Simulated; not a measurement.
# ZrC, r2SCAN: a self-consistent calculation at fixed positions

Program: an electronic-structure code (development build), plane waves with its own PAW datasets. The cell matches entry 1011322 of the Crystallography Open Database, at 0.946 times its volume per atom.

## Input

Lengths are in Å, energies in eV and positions fractional. Keys for the starting density, mixing and convergence are left out.

```yaml
crystal:
  lattice:
    - [0.0, 2.335987, 2.335987]
    - [2.335987, 0.0, 2.335987]
    - [2.335987, 2.335987, 0.0]
  atoms:
    - { symbol: Zr, position: [0.0, 0.0, 0.0] }
    - { symbol: C, position: [0.5, 0.5, 0.5] }
kpoints:
  mp_grid: { grid: [7, 7, 7], shift: [0.0, 0.0, 0.0] }
magnetization:
  spin_polarized: false
scf:
  occupations: { method: fermi_dirac }
  lower_state_search: "off"
hamiltonian:
  pseudopotentials: { kind: paw }
  xc: r2scan
basis:
  ecutwfc: 500
```

## Result

- Free energy: -4448.6985 eV per cell, -2224.3493 eV per atom (its zero depends on the PAW datasets)
- Energy extrapolated to zero smearing: -4448.6934 eV per cell
- Valence electrons: 16
- k-points at the start of the run: 20
- Spin: not polarised

Electrons near each atom are the smooth valence density's integral over a sphere (radii in Å: Zr 1.40, C 1.06). The spheres may overlap, only waves up to 11 Å⁻¹ are summed, and the values aren't ionic charges.

| Atom | Electrons |
|---|---|
| Zr 1 | 10.29 |
| C 2 | 3.89 |

Long-wave Fourier components of the smooth valence density, as its integral over the cell times exp(-iG·r), in electrons:

| h k l | d, Å | Re | Im |
|---|---|---|---|
| 0 0 1 | 2.697 | 3.01 | 0.00 |
| 0 1 0 | 2.697 | 3.01 | 0.00 |
| 1 0 0 | 2.697 | 3.01 | 0.00 |
| 1 1 1 | 2.697 | 3.01 | 0.00 |
| 0 1 1 | 2.336 | 5.92 | 0.00 |
| 1 0 1 | 2.336 | 5.92 | 0.00 |
| 1 1 0 | 2.336 | 5.92 | 0.00 |
| 1 2 1 | 1.652 | 2.59 | 0.00 |
| 2 1 1 | 1.652 | 2.59 | 0.00 |
| 0 1 -1 | 1.652 | 2.59 | 0.00 |
| 1 0 -1 | 1.652 | 2.59 | 0.00 |
| 1 1 2 | 1.652 | 2.59 | 0.00 |
| 1 -1 0 | 1.652 | 2.59 | 0.00 |
| 0 1 2 | 1.409 | 0.83 | 0.00 |

This state isn't known to be the ground state.
